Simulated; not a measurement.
# Sc6Pd2Fe, r2SCAN with spin-orbit coupling: a self-consistent calculation at fixed positions

Program: an electronic-structure code (development build), plane waves with its own PAW datasets. The cell is a known structure type with other elements put in, then strained and with its atoms displaced. It was generated, and needn't be a real material.

## Input

Lengths are in Å, energies in eV and positions fractional. Keys for the starting density, mixing and convergence are left out.

```yaml
crystal:
  lattice:
    - [3.605094, 6.264687, 0.000961]
    - [-3.583669, 6.252317, 0.001977]
    - [-0.000527, 0.00088, 3.749065]
  atoms:
    - { symbol: Sc, position: [0.208012, 0.790478, 0.020693] }
    - { symbol: Sc, position: [0.764072, 0.02628, 0.966199] }
    - { symbol: Sc, position: [0.967297, 0.258774, 0.968718] }
    - { symbol: Pd, position: [0.36508, 0.321953, 0.939534] }
    - { symbol: Pd, position: [0.674677, 0.616938, 0.005604] }
    - { symbol: Sc, position: [0.572554, 0.401002, 0.511069] }
    - { symbol: Sc, position: [0.434293, 0.981252, 0.536343] }
    - { symbol: Sc, position: [0.943611, 0.642813, 0.533112] }
    - { symbol: Fe, position: [0.994114, 0.999455, 0.517171] }
kpoints:
  mp_grid: { grid: [3, 3, 5], shift: [0.0, 0.5, 0.0] }
magnetization:
  noncollinear: true
  spin_orbit: true
scf:
  occupations: { method: cold, width: 0.0378 }
hamiltonian:
  pseudopotentials: { kind: paw_fr }
  xc: r2scan
basis:
  ecutwfc: 500
```

## Result

- Free energy: -31282.4427 eV per cell, -3475.8270 eV per atom (its zero depends on the PAW datasets)
- Energy extrapolated to zero smearing: -31282.4429 eV per cell
- Valence electrons: 118
- k-points at the start of the run: 23
- Spin: spinor wavefunctions, with every site's spin moment under 0.01 μB

Electrons near each atom are the smooth valence density's integral over a sphere (radii in Å: Sc 1.40, Pd 1.40, Fe 1.40). The spheres may overlap, only waves up to 11 Å⁻¹ are summed, and the values aren't ionic charges.

| Atom | Electrons |
|---|---|
| Sc 1 | 9.83 |
| Sc 2 | 10.04 |
| Sc 3 | 9.90 |
| Pd 4 | 17.46 |
| Pd 5 | 17.55 |
| Sc 6 | 9.69 |
| Sc 7 | 9.44 |
| Sc 8 | 9.52 |
| Fe 9 | 16.23 |

Long-wave Fourier components of the smooth valence density, as its integral over the cell times exp(-iG·r), in electrons:

| h k l | d, Å | Re | Im |
|---|---|---|---|
| 1 1 0 | 6.258 | 10.7 | 1.51 |
| 1 0 0 | 6.243 | 0.98 | 8.72 |
| 0 1 0 | 6.225 | 2.74 | -2.54 |
| 0 0 1 | 3.749 | 13.4 | 11.9 |
| 2 1 0 | 3.614 | 26.1 | -2.58 |
| 1 2 0 | 3.603 | 24.6 | 3.35 |
| 1 -1 0 | 3.594 | 23.4 | -12.6 |
| 1 1 1 | 3.217 | -10.4 | -5.71 |
| 1 1 -1 | 3.216 | -0.85 | -0.45 |
| 1 0 -1 | 3.214 | -11.7 | 1.73 |
| 1 0 1 | 3.214 | -9.36 | 0.01 |
| 0 1 1 | 3.212 | -9.44 | -4.27 |
| 0 1 -1 | 3.211 | -21.0 | -6.26 |
| 2 2 0 | 3.129 | -0.33 | 1.77 |

A later search on this cell and these settings reached a state 2.5 meV per atom lower, so the state above isn't the ground state.
